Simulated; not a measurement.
# LaO6Ba2Ru, a composed functional: a self-consistent calculation at fixed positions

Program: an electronic-structure code (development build), plane waves with its own PAW datasets. The cell is a slab in vacuum. It was generated, and needn't be a real material.

## Input

Lengths are in Å, energies in eV and positions fractional. Keys for the starting density, mixing and convergence are left out.

```yaml
crystal:
  lattice:
    - [6.247376, 0.0, 0.0]
    - [2.858771, -5.291022, 0.0]
    - [0.0, 0.0, 15.284509]
  atoms:
    - { symbol: La, position: [0.08883, 0.512949, 0.030717] }
    - { symbol: O, position: [0.553019, 0.007505, 0.282016] }
    - { symbol: O, position: [0.840285, 0.368355, 0.130551] }
    - { symbol: O, position: [0.347222, 0.373621, 0.137953] }
    - { symbol: O, position: [0.034275, 0.993774, 0.270132] }
    - { symbol: Ba, position: [0.374725, 0.845283, 0.132386] }
    - { symbol: Ba, position: [0.054214, 0.581322, 0.290505] }
    - { symbol: Ru, position: [0.72328, 0.183127, 0.212796] }
    - { symbol: O, position: [0.57003, 0.506892, 0.286907] }
    - { symbol: O, position: [0.854797, 0.877139, 0.126845] }
kpoints:
  mp_grid: { grid: [4, 4, 1], shift: [0.0, 0.0, 0.0] }
magnetization:
  spin_polarized: false
scf:
  occupations: { method: fermi_dirac, width: 0.0187 }
  lower_state_search: "off"
hamiltonian:
  pseudopotentials: { kind: paw }
  xc: { exchange: r2scan, correlation: pbesol }
basis:
  ecutwfc: 500
```

## Result

- Free energy: -27542.8118 eV per cell, -2754.2812 eV per atom (its zero depends on the PAW datasets)
- Energy extrapolated to zero smearing: -27542.7975 eV per cell
- Valence electrons: 83
- k-points at the start of the run: 10
- Spin: not polarised

Electrons near each atom are the smooth valence density's integral over a sphere (radii in Å: La 1.40, O 0.95, Ba 1.40, Ru 1.40). The spheres may overlap, only waves up to 11 Å⁻¹ are summed, and the values aren't ionic charges.

| Atom | Electrons |
|---|---|
| La 1 | 8.24 |
| O 2 | 5.47 |
| O 3 | 5.58 |
| O 4 | 5.65 |
| O 5 | 5.62 |
| Ba 6 | 7.30 |
| Ba 7 | 7.32 |
| Ru 8 | 15.08 |
| O 9 | 5.49 |
| O 10 | 5.60 |

Long-wave Fourier components of the smooth valence density, as the integral over the cell of the density times exp(-iG·r), in electrons:

| h k l | d, Å | Re | Im |
|---|---|---|---|
| 0 0 1 | 15.284 | 26.5 | -64.4 |
| 0 0 2 | 7.642 | -30.5 | -25.4 |
| 1 0 0 | 5.496 | 4.02 | 9.81 |
| 0 1 0 | 5.291 | -2.02 | -6.72 |
| 1 1 0 | 5.261 | 7.05 | 14.2 |
| 1 0 1 | 5.172 | 17.2 | 0.16 |
| 1 0 -1 | 5.172 | -7.24 | -1.59 |
| 0 0 3 | 5.095 | -7.39 | 10.2 |
| 0 1 1 | 5.000 | -12.2 | -5.72 |
| 0 1 -1 | 5.000 | 2.57 | 1.55 |
| 1 1 1 | 4.974 | 8.29 | -6.43 |
| 1 1 -1 | 4.974 | -12.7 | 15.6 |
| 1 0 2 | 4.462 | 10.7 | -14.7 |
| 1 0 -2 | 4.462 | 2.77 | -13.2 |

This state isn't known to be the ground state.
